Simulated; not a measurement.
# Al4Cu2Ho2, PBE: a self-consistent calculation at fixed positions

Program: an electronic-structure code (development build), plane waves with its own PAW datasets. The cell is a known structure type with other elements put in, then strained and with its atoms displaced. It was generated, and needn't be a real material.

## Input

Lengths are in Å, energies in eV and positions fractional. Keys for the starting density, mixing and convergence are left out.

```yaml
crystal:
  lattice:
    - [3.596055, 0.000639, -0.002477]
    - [0.000639, 3.591935, -0.001877]
    - [-0.006283, -0.00476, 9.133626]
  atoms:
    - { symbol: Al, position: [0.829134, 0.268677, 0.982802] }
    - { symbol: Al, position: [0.227724, 0.726425, 0.995201] }
    - { symbol: Al, position: [0.201363, 0.241563, 0.660919] }
    - { symbol: Al, position: [0.722837, 0.784499, 0.350013] }
    - { symbol: Cu, position: [0.709989, 0.233592, 0.482125] }
    - { symbol: Cu, position: [0.253479, 0.712335, 0.494925] }
    - { symbol: Ho, position: [0.280769, 0.226689, 0.254021] }
    - { symbol: Ho, position: [0.803506, 0.755451, 0.753411] }
kpoints:
  mp_grid: { grid: [5, 5, 2], shift: [0.0, 0.0, 0.5] }
magnetization:
  spin_polarized: false
scf:
  occupations: { method: fermi_dirac }
  lower_state_search: "off"
hamiltonian:
  pseudopotentials: { kind: paw }
  xc: pbe
basis:
  ecutwfc: 420
```

## Result

- Free energy: -38028.6664 eV per cell, -4753.5833 eV per atom (its zero depends on the PAW datasets)
- Energy extrapolated to zero smearing: -38028.0518 eV per cell
- Valence electrons: 92
- k-points at the start of the run: 25
- Spin: not polarised

Electrons near each atom are the smooth valence density's integral over a sphere (radii in Å: Al 1.40, Cu 1.40, Ho 1.40). The spheres may overlap, only waves up to 11 Å⁻¹ are summed, and the values aren't ionic charges.

| Atom | Electrons |
|---|---|
| Al 1 | 2.50 |
| Al 2 | 2.47 |
| Al 3 | 2.79 |
| Al 4 | 3.33 |
| Cu 5 | 19.40 |
| Cu 6 | 19.33 |
| Ho 7 | 19.41 |
| Ho 8 | 19.50 |

Long-wave Fourier components of the smooth valence density, as its integral over the cell times exp(-iG·r), in electrons:

| h k l | d, Å | Re | Im |
|---|---|---|---|
| 0 0 1 | 9.134 | -34.5 | -2.18 |
| 0 0 2 | 4.567 | 0.95 | 6.98 |
| 1 0 0 | 3.596 | -1.28 | -1.12 |
| 0 1 0 | 3.592 | 0.69 | -0.19 |
| 1 0 -1 | 3.348 | 30.5 | -7.49 |
| 1 0 1 | 3.345 | -20.8 | 9.60 |
| 0 1 -1 | 3.344 | 30.4 | 2.76 |
| 0 1 1 | 3.341 | -27.2 | -0.94 |
| 0 0 3 | 3.045 | -25.8 | -6.18 |
| 1 0 -2 | 2.827 | -2.44 | 0.63 |
| 0 1 -2 | 2.825 | -6.12 | -0.36 |
| 1 0 2 | 2.823 | -8.13 | -1.21 |
| 0 1 2 | 2.822 | -2.71 | 0.27 |
| 1 1 0 | 2.542 | 2.43 | 12.3 |

This state isn't known to be the ground state.
